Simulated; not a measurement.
# Fe2Li2As2Pd2O2, r2SCAN: a self-consistent calculation at fixed positions

Program: an electronic-structure code (development build), plane waves with its own PAW datasets. The cell is a stack of two films. It was generated, and needn't be a real material.

## Input

Lengths are in Å, energies in eV and positions fractional. Keys for the starting density, mixing and convergence are left out.

```yaml
crystal:
  lattice:
    - [3.442799, 0.006056, 0.004321]
    - [0.01104, 6.252139, -0.002163]
    - [0.01224, -0.00336, 9.780796]
  atoms:
    - { symbol: Fe, position: [0.993789, 0.864867, 0.106923], spin: 4.0 }
    - { symbol: Fe, position: [0.49339, 0.856274, 0.340391], spin: 4.0 }
    - { symbol: Li, position: [0.967497, 0.60174, 0.336186] }
    - { symbol: Li, position: [0.473316, 0.102522, 0.113827] }
    - { symbol: As, position: [0.982443, 0.09293, 0.34301] }
    - { symbol: As, position: [0.4863, 0.614888, 0.12146] }
    - { symbol: Pd, position: [0.685949, 0.291922, 0.611869], spin: 1.0 }
    - { symbol: Pd, position: [0.699702, 0.028191, 0.839297], spin: 1.0 }
    - { symbol: O, position: [0.218335, 0.783408, 0.618025] }
    - { symbol: O, position: [0.189088, 0.551514, 0.841342] }
kpoints:
  mp_grid: { grid: [5, 3, 2], shift: [0.0, 0.0, 0.0] }
magnetization:
  spin_polarized: true
scf:
  occupations: { method: fermi_dirac }
hamiltonian:
  pseudopotentials: { kind: paw }
  xc: r2scan
basis:
  ecutwfc: 500
```

## Result

- Free energy: -34205.6682 eV per cell, -3420.5668 eV per atom (its zero depends on the PAW datasets)
- Energy extrapolated to zero smearing: -34205.5518 eV per cell
- Valence electrons: 116
- k-points at the start of the run: 16
- Spin: collinear
- Total spin moment of the cell: about 3.1 μB

Electrons near each atom are the smooth valence density's integral over a sphere (radii in Å: Fe 1.40, Li 1.40, As 1.40, Pd 1.40, O 0.95). The spheres may overlap, only waves up to 11 Å⁻¹ are summed, and the values aren't ionic charges. The spin moments are the program's own, from other spheres that don't overlap.

| Atom | Electrons | Spin moment, μB |
|---|---|---|
| Fe 1 | 15.53 | 2.86 |
| Fe 2 | 15.65 | 2.70 |
| Li 3 | 2.82 | 0.01 |
| Li 4 | 2.93 | -0.01 |
| As 5 | 14.20 | -0.04 |
| As 6 | 14.12 | -0.04 |
| Pd 7 | 16.84 | -0.26 |
| Pd 8 | 16.86 | 0.18 |
| O 9 | 5.17 | -1.26 |
| O 10 | 5.12 | -1.52 |

Long-wave Fourier components of the smooth valence density, as its integral over the cell times exp(-iG·r), in electrons:

| h k l | d, Å | Re | Im |
|---|---|---|---|
| 0 0 1 | 9.781 | 1.80 | -14.0 |
| 0 1 0 | 6.252 | 27.4 | 12.8 |
| 0 1 -1 | 5.269 | -23.5 | 26.0 |
| 0 1 1 | 5.266 | 22.6 | 9.17 |
| 0 0 2 | 4.890 | -13.8 | -3.98 |
| 0 1 -2 | 3.853 | -13.1 | -25.2 |
| 0 1 2 | 3.851 | -4.87 | 22.2 |
| 1 0 0 | 3.443 | -6.35 | 15.3 |
| 0 0 3 | 3.260 | 3.29 | -7.05 |
| 1 0 1 | 3.250 | -8.61 | -5.94 |
| 1 0 -1 | 3.245 | 12.0 | 1.08 |
| 0 2 0 | 3.126 | 2.59 | 0.55 |
| 1 1 0 | 3.020 | 28.4 | 8.25 |
| 1 -1 0 | 3.011 | -9.01 | 16.0 |

This state isn't known to be the ground state.
